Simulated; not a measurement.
# CrO3Sr, PBE: a self-consistent calculation at fixed positions

Program: an electronic-structure code (development build), plane waves with its own PAW datasets. The cell is a known structure type with other elements put in, at an estimated volume. It was generated, and needn't be a real material.

## Input

Lengths are in Å, energies in eV and positions fractional. Keys for the starting density, mixing and convergence are left out.

```yaml
crystal:
  lattice:
    - [3.78870746, 0.0, 0.0]
    - [0.0, 3.78870746, 0.0]
    - [0.0, 0.0, 3.78870746]
  atoms:
    - { symbol: Cr, position: [0.0, 0.0, 0.0], spin: 2.0 }
    - { symbol: O, position: [0.5, 0.0, 0.0] }
    - { symbol: O, position: [0.0, 0.5, 0.0] }
    - { symbol: O, position: [0.0, 0.0, 0.5] }
    - { symbol: Sr, position: [0.5, 0.5, 0.5] }
kpoints:
  mp_grid: { grid: [5, 5, 5], shift: [0.5, 0.5, 0.5] }
magnetization:
  spin_polarized: true
scf:
  occupations: { method: gaussian, width: 0.0889 }
hamiltonian:
  pseudopotentials: { kind: paw }
  xc: pbe
basis:
  ecutwfc: 420
```

## Result

- Free energy: -8628.6831 eV per cell, -1725.7366 eV per atom (its zero depends on the PAW datasets)
- Energy extrapolated to zero smearing: -8628.6763 eV per cell
- Valence electrons: 42
- k-points at the start of the run: 10
- Spin: collinear
- Total spin moment of the cell: about 2.0 μB

Electrons near each atom are the smooth valence density's integral over a sphere (radii in Å: Cr 1.40, O 0.95, Sr 1.40). The spheres may overlap, only waves up to 11 Å⁻¹ are summed, and the values aren't ionic charges. The spin moments are the program's own, from other spheres that don't overlap.

| Atom | Electrons | Spin moment, μB |
|---|---|---|
| Cr 1 | 14.88 | 1.56 |
| O 2 | 5.75 | 0.03 |
| O 3 | 5.75 | 0.03 |
| O 4 | 5.75 | 0.03 |
| Sr 5 | 8.13 | 0.00 |

Long-wave Fourier components of the smooth valence density, as its integral over the cell times exp(-iG·r), in electrons:

| h k l | d, Å | Re | Im |
|---|---|---|---|
| 0 0 1 | 3.789 | 9.61 | 0.00 |
| 0 1 0 | 3.789 | 9.61 | 0.00 |
| 1 0 0 | 3.789 | 9.61 | 0.00 |
| 0 1 1 | 2.679 | 8.36 | 0.00 |
| 0 1 -1 | 2.679 | 8.36 | 0.00 |
| 1 0 1 | 2.679 | 8.36 | 0.00 |
| 1 0 -1 | 2.679 | 8.36 | 0.00 |
| 1 1 0 | 2.679 | 8.36 | 0.00 |
| 1 -1 0 | 2.679 | 8.36 | 0.00 |
| 1 1 1 | 2.187 | -5.87 | 0.00 |
| 1 1 -1 | 2.187 | -5.87 | 0.00 |
| 1 -1 1 | 2.187 | -5.87 | 0.00 |
| 1 -1 -1 | 2.187 | -5.87 | 0.00 |
| 0 0 2 | 1.894 | 16.5 | 0.00 |

This state isn't known to be the ground state.
